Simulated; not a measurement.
# Co2B6V2, r2SCAN: a self-consistent calculation at fixed positions

Program: an electronic-structure code (development build), plane waves with its own PAW datasets. The cell is a slab in vacuum. It was generated, and needn't be a real material.

## Input

Lengths are in Å, energies in eV and positions fractional. Keys for the starting density, mixing and convergence are left out.

```yaml
crystal:
  lattice:
    - [9.078606, 0.0, 0.0]
    - [0.549043, -3.041375, 0.0]
    - [0.0, 0.0, 13.780819]
  atoms:
    - { symbol: Co, position: [0.582156, 0.235835, 0.058521], spin: 3.0 }
    - { symbol: Co, position: [0.404061, 0.794271, 0.176865], spin: 3.0 }
    - { symbol: B, position: [0.672887, 0.723223, 0.061939] }
    - { symbol: B, position: [0.296485, 0.357538, 0.179305] }
    - { symbol: V, position: [0.161638, 0.874978, 0.054828], spin: 2.0 }
    - { symbol: V, position: [0.836167, 0.105692, 0.170643], spin: 2.0 }
    - { symbol: B, position: [0.336621, 0.336485, 0.07969] }
    - { symbol: B, position: [0.66076, 0.638638, 0.178251] }
    - { symbol: B, position: [0.964536, 0.474725, 0.05343] }
    - { symbol: B, position: [0.067396, 0.474383, 0.166236] }
kpoints:
  mp_grid: { grid: [2, 6, 1], shift: [0.0, 0.0, 0.0] }
magnetization:
  spin_polarized: true
scf:
  occupations: { method: fermi_dirac, width: 0.0872 }
hamiltonian:
  pseudopotentials: { kind: paw }
  xc: r2scan
basis:
  ecutwfc: 500
```

## Result

- Free energy: -17024.4523 eV per cell, -1702.4452 eV per atom (its zero depends on the PAW datasets)
- Energy extrapolated to zero smearing: -17024.3786 eV per cell
- Valence electrons: 78
- k-points at the start of the run: 8
- Spin: collinear
- Total spin moment of the cell: about -0.5 μB

Electrons near each atom are the smooth valence density's integral over a sphere (radii in Å: Co 1.39, B 1.15, V 1.40). The spheres may overlap, only waves up to 11 Å⁻¹ are summed, and the values aren't ionic charges. The spin moments are the program's own, from other spheres that don't overlap.

| Atom | Electrons | Spin moment, μB |
|---|---|---|
| Co 1 | 17.36 | 0.50 |
| Co 2 | 17.25 | -1.06 |
| B 3 | 3.68 | -0.04 |
| B 4 | 3.70 | 0.02 |
| V 5 | 12.22 | -1.13 |
| V 6 | 12.05 | 1.40 |
| B 7 | 3.36 | 0.00 |
| B 8 | 2.93 | -0.02 |
| B 9 | 2.55 | -0.03 |
| B 10 | 2.62 | -0.11 |

Long-wave Fourier components of the smooth valence density, as its integral over the cell times exp(-iG·r), in electrons:

| h k l | d, Å | Re | Im |
|---|---|---|---|
| 0 0 1 | 13.781 | 52.8 | -47.5 |
| 1 0 0 | 8.934 | -14.7 | -1.84 |
| 1 0 1 | 7.497 | -10.8 | 8.39 |
| 1 0 -1 | 7.497 | -8.64 | -10.7 |
| 0 0 2 | 6.890 | 5.60 | -52.5 |
| 1 0 2 | 5.456 | -1.17 | 10.5 |
| 1 0 -2 | 5.456 | 0.50 | -10.5 |
| 0 0 3 | 4.594 | -17.1 | -23.7 |
| 2 0 0 | 4.467 | 1.63 | -0.35 |
| 2 0 1 | 4.249 | 12.8 | -9.98 |
| 2 0 -1 | 4.249 | -8.80 | -9.94 |
| 1 0 3 | 4.085 | 4.05 | 4.66 |
| 1 0 -3 | 4.085 | 3.64 | -4.51 |
| 2 0 2 | 3.748 | 5.46 | -27.1 |

This state isn't known to be the ground state.
